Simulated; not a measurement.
# O8Bi4Li4, r2SCAN: a self-consistent calculation at fixed positions

Program: an electronic-structure code (development build), plane waves with its own PAW datasets. The cell matches entry 1537421 of the Crystallography Open Database, at 0.987 times its volume per atom.

## Input

Lengths are in Å, energies in eV and positions fractional. Keys for the starting density, mixing and convergence are left out.

```yaml
crystal:
  lattice:
    - [0.0, 0.0, 4.956559]
    - [0.0, -5.166651, 0.0]
    - [8.950284, 2.583325, -2.47828]
  atoms:
    - { symbol: O, position: [0.088, 0.319, 0.176] }
    - { symbol: O, position: [0.912, 0.681, 0.824] }
    - { symbol: O, position: [0.588, 0.857, 0.176] }
    - { symbol: O, position: [0.412, 0.143, 0.824] }
    - { symbol: O, position: [0.211, 0.95, 0.422] }
    - { symbol: O, position: [0.789, 0.05, 0.578] }
    - { symbol: O, position: [0.711, 0.472, 0.422] }
    - { symbol: O, position: [0.289, 0.528, 0.578] }
    - { symbol: Bi, position: [0.0893, 0.8582, 0.1786] }
    - { symbol: Bi, position: [0.9107, 0.1418, 0.8214] }
    - { symbol: Bi, position: [0.5893, 0.3204, 0.1786] }
    - { symbol: Bi, position: [0.4107, 0.6796, 0.8214] }
    - { symbol: Li, position: [0.5, 0.25, 0.5] }
    - { symbol: Li, position: [0.0, 0.75, 0.5] }
    - { symbol: Li, position: [0.5, 0.75, 0.5] }
    - { symbol: Li, position: [0.0, 0.25, 0.5] }
kpoints:
  mp_grid: { grid: [4, 4, 2], shift: [0.0, 0.0, 0.0] }
magnetization:
  spin_polarized: false
scf:
  occupations: { method: gaussian, width: 0.0694 }
  lower_state_search: "off"
hamiltonian:
  pseudopotentials: { kind: paw }
  xc: r2scan
basis:
  ecutwfc: 500
```

## Result

- Free energy: -55015.6840 eV per cell, -3438.4803 eV per atom (its zero depends on the PAW datasets)
- Energy extrapolated to zero smearing: -55015.6840 eV per cell
- Valence electrons: 120
- k-points at the start of the run: 20
- Spin: not polarised

Electrons near each atom are the smooth valence density's integral over a sphere (radii in Å: O 0.95, Bi 1.40, Li 1.40). The spheres may overlap, only waves up to 11 Å⁻¹ are summed, and the values aren't ionic charges.

| Atom | Electrons |
|---|---|
| O 1 | 5.56 |
| O 2 | 5.56 |
| O 3 | 5.56 |
| O 4 | 5.56 |
| O 5 | 5.68 |
| O 6 | 5.68 |
| O 7 | 5.68 |
| O 8 | 5.68 |
| Bi 9 | 12.60 |
| Bi 10 | 12.60 |
| Bi 11 | 12.60 |
| Bi 12 | 12.60 |
| Li 13 | 4.00 |
| Li 14 | 4.00 |
| Li 15 | 4.00 |
| Li 16 | 4.00 |

Long-wave Fourier components of the smooth valence density, as its integral over the cell times exp(-iG·r), in electrons:

| h k l | d, Å | Re | Im |
|---|---|---|---|
| 0 0 1 | 8.950 | 2.18 | 0.00 |
| 0 1 0 | 4.964 | 6.35 | 0.00 |
| 0 1 -1 | 4.964 | 6.35 | 0.00 |
| 0 0 2 | 4.475 | -17.9 | 0.00 |
| 0 1 1 | 3.906 | 0.29 | 0.00 |
| 0 1 -2 | 3.906 | 0.29 | 0.00 |
| 1 1 0 | 3.321 | 22.9 | 0.00 |
| 1 1 -2 | 3.321 | -22.9 | 0.00 |
| 1 -1 1 | 3.321 | -22.9 | 0.00 |
| 1 -1 -1 | 3.321 | 22.9 | 0.00 |
| 0 0 3 | 2.983 | -57.2 | 0.00 |
| 0 1 2 | 2.943 | -6.60 | 0.00 |
| 0 1 -3 | 2.943 | -6.60 | 0.00 |
| 1 1 1 | 2.794 | -5.41 | 0.00 |

This state isn't known to be the ground state.
